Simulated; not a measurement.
# Sb2Na2Ti2O, r2SCAN: a self-consistent calculation at fixed positions

Program: an electronic-structure code (development build), plane waves with its own PAW datasets. The cell matches entry 1521710 of the Crystallography Open Database, at 1.028 times its volume per atom.

## Input

Lengths are in Å, energies in eV and positions fractional. Keys for the starting density, mixing and convergence are left out.

```yaml
crystal:
  lattice:
    - [-2.09549791, 2.09549791, 8.35551182]
    - [2.09549791, -2.09549791, 8.35551182]
    - [2.09549791, 2.09549791, -8.35551182]
  atoms:
    - { symbol: Sb, position: [0.12149, 0.12149, 0.0], spin: 0.0 }
    - { symbol: Sb, position: [0.87851, 0.87851, 0.0], spin: 0.0 }
    - { symbol: Na, position: [0.3188, 0.3188, 0.0], spin: 0.0 }
    - { symbol: Na, position: [0.6812, 0.6812, 0.0], spin: 0.0 }
    - { symbol: Ti, position: [0.5, 0.0, 0.5], spin: 1.0 }
    - { symbol: Ti, position: [0.0, 0.5, 0.5], spin: 1.0 }
    - { symbol: O, position: [0.5, 0.5, 0.0], spin: 0.0 }
kpoints:
  mp_grid: { grid: [5, 5, 6], shift: [0.0, 0.0, 0.5] }
magnetization:
  spin_polarized: true
scf:
  occupations: { method: fermi_dirac }
hamiltonian:
  pseudopotentials: { kind: paw }
  xc: r2scan
basis:
  ecutwfc: 500
```

## Result

- Free energy: -21558.9857 eV per cell, -3079.8551 eV per atom (its zero depends on the PAW datasets)
- Energy extrapolated to zero smearing: -21558.9506 eV per cell
- Valence electrons: 78
- k-points at the start of the run: 45
- Spin: collinear
- Total spin moment of the cell: about 1.6 μB

Electrons near each atom are the smooth valence density's integral over a sphere (radii in Å: Sb 1.40, Na 1.40, Ti 1.40, O 0.95). The spheres may overlap, only waves up to 11 Å⁻¹ are summed, and the values aren't ionic charges. The spin moments are the program's own, from other spheres that don't overlap.

| Atom | Electrons | Spin moment, μB |
|---|---|---|
| Sb 1 | 13.28 | -0.04 |
| Sb 2 | 13.28 | -0.04 |
| Na 3 | 8.27 | 0.00 |
| Na 4 | 8.27 | 0.00 |
| Ti 5 | 10.93 | 0.53 |
| Ti 6 | 10.93 | 0.53 |
| O 7 | 5.74 | -0.02 |

Long-wave Fourier components of the smooth valence density, as its integral over the cell times exp(-iG·r), in electrons:

| h k l | d, Å | Re | Im |
|---|---|---|---|
| 1 1 -1 | 8.355 | 18.2 | 0.00 |
| 2 2 -2 | 4.178 | -1.71 | 0.00 |
| 0 1 0 | 4.065 | 4.73 | 0.00 |
| 0 1 -1 | 4.065 | 4.73 | 0.00 |
| 1 0 0 | 4.065 | 4.73 | 0.00 |
| 1 0 -1 | 4.065 | 4.73 | 0.00 |
| 1 2 -2 | 3.349 | -4.19 | 0.00 |
| 1 2 -1 | 3.349 | -4.19 | 0.00 |
| 2 1 -1 | 3.349 | -4.19 | 0.00 |
| 2 1 -2 | 3.349 | -4.19 | 0.00 |
| 0 0 1 | 2.963 | 21.0 | 0.00 |
| 1 -1 0 | 2.963 | 21.0 | 0.00 |
| 0 2 -1 | 2.793 | -17.0 | 0.00 |
| 1 1 0 | 2.793 | -17.0 | 0.00 |

This state isn't known to be the ground state.
